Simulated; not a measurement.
# Cd2Cu2F8, PBE: a self-consistent calculation at fixed positions

Program: an electronic-structure code (development build), plane waves with its own PAW datasets. The cell is strained, with displaced atoms. It was generated, and needn't be a real material.

## Input

Lengths are in Å, energies in eV and positions fractional. Keys for the starting density, mixing and convergence are left out.

```yaml
crystal:
  lattice:
    - [-0.007763, 5.156356, -0.035584]
    - [5.217592, -0.007763, 0.05604]
    - [2.550641, 2.608759, -5.122517]
  atoms:
    - { symbol: Cd, position: [0.246674, 0.226645, 0.484177] }
    - { symbol: Cd, position: [0.748026, 0.715513, 0.518027] }
    - { symbol: Cu, position: [0.521196, 0.035581, 0.947796] }
    - { symbol: Cu, position: [0.976276, 0.49528, 0.015641] }
    - { symbol: F, position: [0.826519, 0.313101, 0.748149] }
    - { symbol: F, position: [0.319216, 0.390951, 0.755109] }
    - { symbol: F, position: [0.428334, 0.927869, 0.761129] }
    - { symbol: F, position: [0.95224, 0.835731, 0.728278] }
    - { symbol: F, position: [0.699452, 0.535372, 0.25126] }
    - { symbol: F, position: [0.183994, 0.701239, 0.261087] }
    - { symbol: F, position: [0.076021, 0.207438, 0.243544] }
    - { symbol: F, position: [0.576629, 0.045007, 0.278788] }
kpoints:
  mp_grid: { grid: [4, 4, 4], shift: [0.0, 0.5, 0.5] }
magnetization:
  spin_polarized: false
scf:
  occupations: { method: fermi_dirac }
  lower_state_search: "off"
hamiltonian:
  pseudopotentials: { kind: paw }
  xc: pbe
basis:
  ecutwfc: 420
```

## Result

- Free energy: -36223.0631 eV per cell, -3018.5886 eV per atom (its zero depends on the PAW datasets)
- Energy extrapolated to zero smearing: -36222.9325 eV per cell
- Valence electrons: 134
- k-points at the start of the run: 32
- Spin: not polarised

Electrons near each atom are the smooth valence density's integral over a sphere (radii in Å: Cd 1.40, Cu 1.40, F 0.96). The spheres may overlap, only waves up to 11 Å⁻¹ are summed, and the values aren't ionic charges.

| Atom | Electrons |
|---|---|
| Cd 1 | 18.82 |
| Cd 2 | 18.67 |
| Cu 3 | 19.50 |
| Cu 4 | 19.44 |
| F 5 | 6.80 |
| F 6 | 6.70 |
| F 7 | 6.79 |
| F 8 | 6.74 |
| F 9 | 6.83 |
| F 10 | 6.70 |
| F 11 | 6.74 |
| F 12 | 6.70 |

Long-wave Fourier components of the smooth valence density, as its integral over the cell times exp(-iG·r), in electrons:

| h k l | d, Å | Re | Im |
|---|---|---|---|
| 0 0 1 | 5.131 | -2.66 | 4.00 |
| 0 1 0 | 4.691 | -0.23 | -6.45 |
| 1 0 1 | 4.633 | -2.37 | -3.49 |
| 0 1 1 | 4.611 | -2.08 | 3.45 |
| 1 0 0 | 4.582 | 1.28 | 3.80 |
| 1 -1 0 | 3.672 | -8.10 | -9.22 |
| 1 1 1 | 3.662 | -7.78 | 3.28 |
| 1 -1 1 | 3.022 | -52.7 | 1.33 |
| 1 1 0 | 2.988 | -54.4 | -4.04 |
| 1 1 2 | 2.973 | -54.4 | -8.84 |
| 1 -1 -1 | 2.952 | -53.9 | 2.79 |
| 0 1 -1 | 2.889 | -0.28 | -11.1 |
| 1 0 2 | 2.869 | 7.08 | -11.0 |
| 0 1 2 | 2.833 | 3.22 | 12.0 |

This state isn't known to be the ground state.
